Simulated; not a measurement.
# CdV, a composed functional: a self-consistent calculation at fixed positions

Program: an electronic-structure code (development build), plane waves with its own PAW datasets. The cell is a known structure type with other elements put in, then strained and with its atoms displaced. It was generated, and needn't be a real material.

## Input

Lengths are in Å, energies in eV and positions fractional. Keys for the starting density, mixing and convergence are left out.

```yaml
crystal:
  lattice:
    - [3.289592, 0.007228, -0.010214]
    - [0.007228, 3.25325, 0.015186]
    - [-0.010214, 0.015186, 3.279776]
  atoms:
    - { symbol: Cd, position: [0.007103, 0.022754, 0.952618] }
    - { symbol: V, position: [0.522413, 0.506424, 0.495521] }
kpoints:
  mp_grid: { grid: [6, 6, 6], shift: [0.0, 0.5, 0.5] }
magnetization:
  spin_polarized: false
scf:
  occupations: { method: fermi_dirac }
  lower_state_search: "off"
hamiltonian:
  pseudopotentials: { kind: paw }
  xc: { exchange: r2scan, correlation: pbe }
basis:
  ecutwfc: 500
```

## Result

- Free energy: -11183.2633 eV per cell, -5591.6317 eV per atom (its zero depends on the PAW datasets)
- Energy extrapolated to zero smearing: -11183.2237 eV per cell
- Valence electrons: 33
- k-points at the start of the run: 108
- Spin: not polarised

Electrons near each atom are the smooth valence density's integral over a sphere (radii in Å: Cd 1.40, V 1.40). The spheres may overlap, only waves up to 11 Å⁻¹ are summed, and the values aren't ionic charges.

| Atom | Electrons |
|---|---|
| Cd 1 | 18.99 |
| V 2 | 11.89 |

Long-wave Fourier components of the smooth valence density, as its integral over the cell times exp(-iG·r), in electrons:

| h k l | d, Å | Re | Im |
|---|---|---|---|
| 1 0 0 | 3.289 | 5.53 | 0.61 |
| 0 0 1 | 3.280 | 4.82 | 3.95 |
| 0 1 0 | 3.253 | 5.28 | -1.68 |
| 1 0 -1 | 2.330 | 16.8 | -4.78 |
| 0 1 1 | 2.321 | 17.4 | 1.59 |
| 1 1 0 | 2.318 | 17.2 | -3.21 |
| 1 0 1 | 2.315 | 17.0 | 1.97 |
| 1 -1 0 | 2.308 | 17.3 | 0.40 |
| 0 1 -1 | 2.299 | 16.3 | -5.04 |
| 1 -1 -1 | 1.897 | 3.16 | -1.02 |
| 1 1 1 | 1.895 | 3.29 | 1.75 |
| 1 1 -1 | 1.891 | 2.40 | -2.89 |
| 1 -1 1 | 1.878 | 2.59 | 3.64 |
| 2 0 0 | 1.645 | 11.3 | -1.89 |

This state isn't known to be the ground state.
